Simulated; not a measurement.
# Pt3PrB, a composed functional: a self-consistent calculation at fixed positions

Program: an electronic-structure code (development build), plane waves with its own PAW datasets. The cell is a crystal's, with a point defect. It was generated, and needn't be a real material.

## Input

Lengths are in Å, energies in eV and positions fractional. Keys for the starting density, mixing and convergence are left out.

```yaml
crystal:
  lattice:
    - [4.11357, -0.00643, -0.008757]
    - [-0.00643, 4.104028, 0.045233]
    - [-0.011093, 0.057303, 5.168131]
  atoms:
    - { symbol: Pt, position: [0.992793, 0.523712, 0.487672] }
    - { symbol: Pt, position: [0.453212, 0.996654, 0.490618] }
    - { symbol: Pt, position: [0.498055, 0.493521, 0.681848] }
    - { symbol: Pr, position: [0.00072, 0.974256, 0.01295] }
    - { symbol: B, position: [0.537676, 0.498444, 0.143501] }
kpoints:
  mp_grid: { grid: [5, 5, 4], shift: [0.5, 0.0, 0.5] }
magnetization:
  spin_polarized: false
scf:
  occupations: { method: fermi_dirac }
  lower_state_search: "off"
hamiltonian:
  pseudopotentials: { kind: paw }
  xc: { exchange: { rpbe: 0.59, pbe: 0.41 }, correlation: pbe }
basis:
  ecutwfc: 420
```

## Result

- Free energy: -44687.4830 eV per cell, -8937.4966 eV per atom (its zero depends on the PAW datasets)
- Energy extrapolated to zero smearing: -44687.2347 eV per cell
- Valence electrons: 70
- k-points at the start of the run: 50
- Spin: not polarised

Electrons near each atom are the smooth valence density's integral over a sphere (radii in Å: Pt 1.40, Pr 1.40, B 1.15). The spheres may overlap, only waves up to 11 Å⁻¹ are summed, and the values aren't ionic charges.

| Atom | Electrons |
|---|---|
| Pt 1 | 17.45 |
| Pt 2 | 17.45 |
| Pt 3 | 17.97 |
| Pr 4 | 10.37 |
| B 5 | 2.37 |

Long-wave Fourier components of the smooth valence density, as its integral over the cell times exp(-iG·r), in electrons:

| h k l | d, Å | Re | Im |
|---|---|---|---|
| 0 0 1 | 5.167 | -25.3 | 9.04 |
| 1 0 0 | 4.114 | -6.85 | -3.05 |
| 0 1 0 | 4.103 | -7.42 | 3.04 |
| 0 1 1 | 3.248 | 10.4 | -10.5 |
| 1 0 -1 | 3.225 | 9.18 | 13.2 |
| 1 0 1 | 3.212 | 9.66 | -7.05 |
| 0 1 -1 | 3.179 | 8.86 | 8.79 |
| 1 -1 0 | 2.909 | -3.56 | -6.40 |
| 1 1 0 | 2.901 | -3.58 | -1.08 |
| 0 0 2 | 2.584 | 16.4 | -6.22 |
| 1 -1 -1 | 2.556 | 19.0 | -4.99 |
| 1 1 1 | 2.543 | 18.0 | 10.6 |
| 1 1 -1 | 2.516 | 19.0 | -6.14 |
| 1 -1 1 | 2.515 | 18.0 | 11.7 |

This state isn't known to be the ground state.
